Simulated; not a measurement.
# Nb12Sb4, a composed functional: a self-consistent calculation at fixed positions

Program: an electronic-structure code (development build), plane waves with its own PAW datasets. The cell is a slab in vacuum. It was generated, and needn't be a real material.

## Input

Lengths are in Å, energies in eV and positions fractional. Keys for the starting density, mixing and convergence are left out.

```yaml
crystal:
  lattice:
    - [5.479914, 0.0, 0.0]
    - [0.035271, 5.432325, 0.0]
    - [0.0, 0.0, 19.324517]
  atoms:
    - { symbol: Nb, position: [0.48877, 0.245155, 0.17088] }
    - { symbol: Nb, position: [0.453031, 0.21671, 0.453833] }
    - { symbol: Nb, position: [0.004082, 0.511606, 0.102894] }
    - { symbol: Nb, position: [0.962054, 0.49472, 0.382825] }
    - { symbol: Nb, position: [0.483094, 0.739094, 0.175333] }
    - { symbol: Nb, position: [0.473249, 0.730105, 0.446634] }
    - { symbol: Nb, position: [0.964772, 0.48939, 0.241389] }
    - { symbol: Nb, position: [0.935303, 0.493361, 0.52012] }
    - { symbol: Nb, position: [0.742645, 0.986823, 0.032534] }
    - { symbol: Nb, position: [0.738448, 0.994332, 0.312109] }
    - { symbol: Nb, position: [0.247937, 0.995614, 0.032333] }
    - { symbol: Nb, position: [0.22066, 0.966142, 0.314357] }
    - { symbol: Sb, position: [0.978717, 0.973225, 0.173949] }
    - { symbol: Sb, position: [0.981864, 0.994298, 0.45033] }
    - { symbol: Sb, position: [0.489629, 0.506025, 0.034473] }
    - { symbol: Sb, position: [0.488527, 0.48119, 0.311467] }
kpoints:
  mp_grid: { grid: [4, 4, 1], shift: [0.5, 0.0, 0.0] }
magnetization:
  spin_polarized: false
scf:
  occupations: { method: fermi_dirac }
  lower_state_search: "off"
hamiltonian:
  pseudopotentials: { kind: paw }
  xc: { exchange: { rpbe: 0.81, rpw86: 0.19 }, correlation: lda }
basis:
  ecutwfc: 420
```

## Result

- Free energy: -81564.7079 eV per cell, -5097.7942 eV per atom (its zero depends on the PAW datasets)
- Energy extrapolated to zero smearing: -81564.4057 eV per cell
- Valence electrons: 216
- k-points at the start of the run: 8
- Spin: not polarised

Electrons near each atom are the smooth valence density's integral over a sphere (radii in Å: Nb 1.40, Sb 1.40). The spheres may overlap, only waves up to 11 Å⁻¹ are summed, and the values aren't ionic charges.

| Atom | Electrons |
|---|---|
| Nb 1 | 11.33 |
| Nb 2 | 11.29 |
| Nb 3 | 11.25 |
| Nb 4 | 11.38 |
| Nb 5 | 11.37 |
| Nb 6 | 11.32 |
| Nb 7 | 11.38 |
| Nb 8 | 11.19 |
| Nb 9 | 11.28 |
| Nb 10 | 11.37 |
| Nb 11 | 11.28 |
| Nb 12 | 11.36 |
| Sb 13 | 13.32 |
| Sb 14 | 13.30 |
| Sb 15 | 13.24 |
| Sb 16 | 13.33 |

Long-wave Fourier components of the smooth valence density, as its integral over the cell times exp(-iG·r), in electrons:

| h k l | d, Å | Re | Im |
|---|---|---|---|
| 0 0 1 | 19.325 | -6.94 | -121 |
| 0 0 2 | 9.662 | 21.2 | -1.30 |
| 0 0 3 | 6.441 | -4.22 | -35.6 |
| 1 0 0 | 5.480 | -0.24 | 3.48 |
| 0 1 0 | 5.432 | 0.06 | 4.74 |
| 1 0 1 | 5.272 | -11.3 | -2.35 |
| 1 0 -1 | 5.272 | -14.0 | -4.10 |
| 0 1 1 | 5.230 | 10.1 | 1.34 |
| 0 1 -1 | 5.230 | 3.05 | 3.90 |
| 0 0 4 | 4.831 | 20.3 | -1.33 |
| 1 0 2 | 4.767 | -1.50 | -4.30 |
| 1 0 -2 | 4.767 | -2.75 | 1.95 |
| 0 1 2 | 4.735 | 3.30 | 3.35 |
| 0 1 -2 | 4.735 | 1.41 | -4.36 |

This state isn't known to be the ground state.
